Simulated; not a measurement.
# TeP2Ag3Ca3, r2SCAN: a self-consistent calculation at fixed positions

Program: an electronic-structure code (development build), plane waves with its own PAW datasets. The cell is a crystal's, with a point defect. It was generated, and needn't be a real material.

## Input

Lengths are in Å, energies in eV and positions fractional. Keys for the starting density, mixing and convergence are left out.

```yaml
crystal:
  lattice:
    - [7.178498, -0.003349, -0.07718]
    - [-3.592149, 6.222001, 0.071136]
    - [-0.045727, 0.022266, 4.270561]
  atoms:
    - { symbol: Te, position: [0.312329, 0.662843, 0.019871] }
    - { symbol: P, position: [0.653504, 0.331134, 0.009709] }
    - { symbol: Ag, position: [0.265527, 0.999235, 0.029095] }
    - { symbol: Ag, position: [0.765117, 0.754696, 0.047266] }
    - { symbol: Ag, position: [0.982532, 0.242276, 0.008006] }
    - { symbol: Ca, position: [0.584631, 0.987145, 0.521661] }
    - { symbol: Ca, position: [0.415757, 0.421468, 0.512476] }
    - { symbol: Ca, position: [0.015015, 0.595477, 0.5085] }
    - { symbol: P, position: [0.995946, 0.999484, 0.494543] }
kpoints:
  mp_grid: { grid: [3, 3, 4], shift: [0.0, 0.5, 0.5] }
magnetization:
  spin_polarized: false
scf:
  occupations: { method: fermi_dirac, width: 0.0414 }
  lower_state_search: "off"
hamiltonian:
  pseudopotentials: { kind: paw }
  xc: r2scan
basis:
  ecutwfc: 500
```

## Result

- Free energy: -36796.1087 eV per cell, -4088.4565 eV per atom (its zero depends on the PAW datasets)
- Energy extrapolated to zero smearing: -36796.0983 eV per cell
- Valence electrons: 113
- k-points at the start of the run: 18
- Spin: not polarised

Electrons near each atom are the smooth valence density's integral over a sphere (radii in Å: Te 1.40, P 1.39, Ag 1.40, Ca 1.40). The spheres may overlap, only waves up to 11 Å⁻¹ are summed, and the values aren't ionic charges.

| Atom | Electrons |
|---|---|
| Te 1 | 14.44 |
| P 2 | 4.46 |
| Ag 3 | 18.17 |
| Ag 4 | 18.11 |
| Ag 5 | 18.11 |
| Ca 6 | 8.51 |
| Ca 7 | 8.48 |
| Ca 8 | 8.55 |
| P 9 | 4.45 |

Long-wave Fourier components of the smooth valence density, as its integral over the cell times exp(-iG·r), in electrons:

| h k l | d, Å | Re | Im |
|---|---|---|---|
| 0 1 0 | 6.220 | 7.34 | 9.83 |
| 1 -1 0 | 6.219 | 2.52 | 7.60 |
| 1 0 0 | 6.215 | 7.29 | -8.21 |
| 0 0 1 | 4.270 | 35.7 | -7.95 |
| 1 -2 0 | 3.592 | -8.09 | -14.6 |
| 1 1 0 | 3.589 | -4.70 | -11.9 |
| 2 -1 0 | 3.589 | -7.11 | 22.0 |
| 1 -1 -1 | 3.560 | 7.13 | 8.51 |
| 1 0 -1 | 3.541 | 10.1 | -4.93 |
| 0 1 1 | 3.537 | 14.6 | 3.45 |
| 0 1 -1 | 3.503 | 5.76 | 7.16 |
| 1 0 1 | 3.497 | 10.8 | -7.19 |
| 1 -1 1 | 3.482 | 4.16 | 1.43 |
| 0 2 0 | 3.110 | -5.52 | -6.98 |

This state isn't known to be the ground state.
